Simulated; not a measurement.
# TaCuN2, PBE: a self-consistent calculation at fixed positions

Program: an electronic-structure code (development build), plane waves with its own PAW datasets. The cell is strained, with displaced atoms. It was generated, and needn't be a real material.

## Input

Lengths are in Å, energies in eV and positions fractional. Keys for the starting density, mixing and convergence are left out.

```yaml
crystal:
  lattice:
    - [3.176192, -0.014134, -0.027911]
    - [-1.600336, 2.840923, 0.011515]
    - [-0.043575, -1.894459, 5.857077]
  atoms:
    - { symbol: Ta, position: [0.486066, 0.963351, 0.503032] }
    - { symbol: Cu, position: [0.042012, 0.012722, 0.023792] }
    - { symbol: "N", position: [0.108702, 0.204254, 0.359984] }
    - { symbol: "N", position: [0.8839, 0.744909, 0.64246] }
kpoints:
  mp_grid: { grid: [7, 7, 3], shift: [0.0, 0.0, 0.5] }
magnetization:
  spin_polarized: false
scf:
  occupations: { method: fermi_dirac }
  lower_state_search: "off"
hamiltonian:
  pseudopotentials: { kind: paw }
  xc: pbe
basis:
  ecutwfc: 420
```

## Result

- Free energy: -17326.1697 eV per cell, -4331.5424 eV per atom (its zero depends on the PAW datasets)
- Energy extrapolated to zero smearing: -17326.1693 eV per cell
- Valence electrons: 42
- k-points at the start of the run: 74
- Spin: not polarised

Electrons near each atom are the smooth valence density's integral over a sphere (radii in Å: Ta 1.40, Cu 1.40, N 1.02). The spheres may overlap, only waves up to 11 Å⁻¹ are summed, and the values aren't ionic charges.

| Atom | Electrons |
|---|---|
| Ta 1 | 11.89 |
| Cu 2 | 18.35 |
| N 3 | 5.14 |
| N 4 | 5.12 |

Long-wave Fourier components of the smooth valence density, as its integral over the cell times exp(-iG·r), in electrons:

| h k l | d, Å | Re | Im |
|---|---|---|---|
| 0 0 1 | 5.855 | 1.05 | -2.37 |
| 0 0 2 | 2.927 | 18.7 | -4.48 |
| 0 1 -1 | 2.798 | 12.8 | 0.27 |
| 1 -1 0 | 2.753 | 12.7 | -2.37 |
| 1 0 0 | 2.720 | 12.6 | -4.02 |
| 0 1 0 | 2.695 | 20.1 | 0.32 |
| 1 0 -1 | 2.645 | 19.2 | -0.96 |
| 1 -1 1 | 2.640 | 18.6 | -5.40 |
| 0 1 -2 | 2.383 | 11.8 | 3.13 |
| 1 -1 -1 | 2.365 | 12.1 | -0.32 |
| 1 0 1 | 2.320 | 10.9 | -4.86 |
| 0 1 1 | 2.204 | 3.60 | -4.34 |
| 1 0 -2 | 2.188 | 4.22 | -0.22 |
| 1 -1 2 | 2.165 | 2.86 | -4.32 |

This state isn't known to be the ground state.
